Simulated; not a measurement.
# RbO2Yb, PBEsol with spin-orbit coupling: a self-consistent calculation at fixed positions

Program: an electronic-structure code (development build), plane waves with its own PAW datasets. The cell is strained, with displaced atoms. It was generated, and needn't be a real material.

## Input

Lengths are in Å, energies in eV and positions fractional. Keys for the starting density, mixing and convergence are left out.

```yaml
crystal:
  lattice:
    - [1.695865, 2.990914, 0.010357]
    - [-1.662715, 2.971774, 0.034571]
    - [-0.056591, -1.938777, 6.459132]
  atoms:
    - { symbol: Rb, position: [0.021488, 0.979984, 0.975843] }
    - { symbol: O, position: [0.197848, 0.218299, 0.662903] }
    - { symbol: O, position: [0.794468, 0.824434, 0.338113] }
    - { symbol: Yb, position: [0.490156, 0.534997, 0.478899], spin: 1, spin_axis: [-0.00839, -0.28748, 0.95775] }
kpoints:
  mp_grid: { grid: [6, 6, 3], shift: [0.0, 0.0, 0.5] }
magnetization:
  noncollinear: true
  spin_orbit: true
scf:
  occupations: { method: fermi_dirac, width: 0.0308 }
hamiltonian:
  pseudopotentials: { kind: paw_fr }
  xc: pbesol
basis:
  ecutwfc: 420
```

## Result

- Free energy: -18035.8199 eV per cell, -4508.9550 eV per atom (its zero depends on the PAW datasets)
- Energy extrapolated to zero smearing: -18035.8146 eV per cell
- Valence electrons: 45
- k-points at the start of the run: 108
- Spin: spinor wavefunctions
- Total spin moment of the cell: about (0.0, 0.1, 0.5) μB

Electrons near each atom are the smooth valence density's integral over a sphere (radii in Å: Rb 1.40, O 0.95, Yb 1.40). The spheres may overlap, only waves up to 11 Å⁻¹ are summed, and the values aren't ionic charges. The spin moments are the program's own, under a smooth weight round each atom that overlaps its neighbours', so an atom can show some of a neighbour's spin and they needn't add up to the total.

| Atom | Electrons | Spin moment (x, y, z), μB |
|---|---|---|
| Rb 1 | 7.52 | 0.00, 0.00, 0.00 |
| O 2 | 5.65 | 0.00, 0.02, 0.07 |
| O 3 | 5.71 | 0.00, 0.01, 0.06 |
| Yb 4 | 22.36 | 0.00, 0.10, 0.42 |

Long-wave Fourier components of the smooth valence density, as its integral over the cell times exp(-iG·r), in electrons:

| h k l | d, Å | Re | Im |
|---|---|---|---|
| 0 0 1 | 6.473 | -20.3 | -1.70 |
| 0 0 2 | 3.236 | 16.4 | 5.85 |
| 1 1 -1 | 2.940 | -12.2 | 4.05 |
| 1 0 0 | 2.905 | -9.32 | -1.46 |
| 0 1 0 | 2.888 | -8.71 | 3.59 |
| 1 1 0 | 2.862 | 12.5 | -1.76 |
| 1 0 -1 | 2.818 | 10.9 | -2.41 |
| 0 1 -1 | 2.774 | 9.97 | -4.35 |
| 1 1 -2 | 2.523 | 23.5 | -7.69 |
| 0 1 1 | 2.519 | 22.6 | -1.10 |
| 1 0 1 | 2.509 | 22.6 | 2.94 |
| 1 1 1 | 2.382 | -4.21 | -0.04 |
| 1 0 -2 | 2.350 | -5.71 | 1.78 |
| 0 1 -2 | 2.308 | -4.42 | 5.23 |

This state isn't known to be the ground state.
